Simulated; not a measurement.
# Cl8CoLi6, PBE +U: a self-consistent calculation at fixed positions

Program: an electronic-structure code (development build), plane waves with its own PAW datasets. The cell is a known structure type with other elements put in, at an estimated volume. It was generated, and needn't be a real material.

## Input

Lengths are in Å, energies in eV and positions fractional. Keys for the starting density, mixing and convergence are left out.

```yaml
crystal:
  lattice:
    - [0.0, 5.13658566, 5.13658566]
    - [5.13658566, 0.0, 5.13658566]
    - [5.13658566, 5.13658566, 0.0]
  symmetry: { detect: false, time_reversal: true }
  atoms:
    - { symbol: Cl, position: [0.25, 0.25, 0.25] }
    - { symbol: Cl, position: [0.75, 0.75, 0.75] }
    - { symbol: Co, position: [0.0, 0.0, 0.0], spin: 3.0 }
    - { symbol: Li, position: [0.5, 0.0, 0.0] }
    - { symbol: Li, position: [0.5, 0.0, 0.5] }
    - { symbol: Li, position: [0.0, 0.5, 0.5] }
    - { symbol: Li, position: [0.0, 0.5, 0.0] }
    - { symbol: Li, position: [0.5, 0.5, 0.0] }
    - { symbol: Li, position: [0.0, 0.0, 0.5] }
    - { symbol: Cl, position: [0.755, 0.245, 0.245] }
    - { symbol: Cl, position: [0.245, 0.755, 0.245] }
    - { symbol: Cl, position: [0.245, 0.755, 0.755] }
    - { symbol: Cl, position: [0.755, 0.245, 0.755] }
    - { symbol: Cl, position: [0.245, 0.245, 0.755] }
    - { symbol: Cl, position: [0.755, 0.755, 0.245] }
kpoints:
  mp_grid: { grid: [3, 3, 3], shift: [0.0, 0.0, 0.0] }
magnetization:
  spin_polarized: true
scf:
  occupations: { method: fermi_dirac }
  lower_state_search: "off"
hamiltonian:
  pseudopotentials: { kind: paw }
  xc: pbe
  hubbard:
    projectors: all-electron-ortho-atomic
    sites: [{ l: d, u_eff: 3.2, site: 2 }]
basis:
  ecutwfc: 420
```

## Result

- Free energy: -15013.1782 eV per cell, -1000.8785 eV per atom (its zero depends on the PAW datasets)
- Energy extrapolated to zero smearing: -15013.1782 eV per cell
- Valence electrons: 91
- k-points at the start of the run: 14
- Spin: collinear
- Total spin moment of the cell: about 3.0 μB

Electrons near each atom are the smooth valence density's integral over a sphere (radii in Å: Cl 1.28, Co 1.39, Li 1.40). The spheres may overlap, only waves up to 11 Å⁻¹ are summed, and the values aren't ionic charges. The spin moments are the program's own, from other spheres that don't overlap.

| Atom | Electrons | Spin moment, μB |
|---|---|---|
| Cl 1 | 6.27 | 0.00 |
| Cl 2 | 6.27 | 0.00 |
| Co 3 | 15.94 | 2.65 |
| Li 4 | 2.64 | 0.00 |
| Li 5 | 2.64 | 0.00 |
| Li 6 | 2.64 | 0.00 |
| Li 7 | 2.64 | 0.00 |
| Li 8 | 2.64 | 0.00 |
| Li 9 | 2.64 | 0.00 |
| Cl 10 | 6.26 | 0.04 |
| Cl 11 | 6.26 | 0.04 |
| Cl 12 | 6.26 | 0.04 |
| Cl 13 | 6.26 | 0.04 |
| Cl 14 | 6.26 | 0.04 |
| Cl 15 | 6.26 | 0.04 |

Eigenvalues of the Hubbard occupation matrices (spin up; spin down):

- Co 3 3d: 1.00 1.00 1.00 1.00 1.00; 0.03 0.15 0.15 0.99 0.99

Long-wave Fourier components of the smooth valence density, as its integral over the cell times exp(-iG·r), in electrons:

| h k l | d, Å | Re | Im |
|---|---|---|---|
| 0 0 1 | 5.931 | 16.4 | 0.00 |
| 0 1 0 | 5.931 | 16.4 | 0.00 |
| 1 0 0 | 5.931 | 16.4 | 0.00 |
| 1 1 1 | 5.931 | 16.4 | 0.00 |
| 0 1 1 | 5.137 | 10.3 | 0.00 |
| 1 0 1 | 5.137 | 10.3 | 0.00 |
| 1 1 0 | 5.137 | 10.3 | 0.00 |
| 1 2 1 | 3.632 | 9.50 | 0.00 |
| 2 1 1 | 3.632 | 9.55 | 0.00 |
| 0 1 -1 | 3.632 | 9.55 | 0.00 |
| 1 0 -1 | 3.632 | 9.56 | 0.00 |
| 1 1 2 | 3.632 | 9.55 | 0.00 |
| 1 -1 0 | 3.632 | 9.55 | 0.00 |
| 0 1 2 | 3.098 | 12.3 | 0.00 |

This state isn't known to be the ground state.
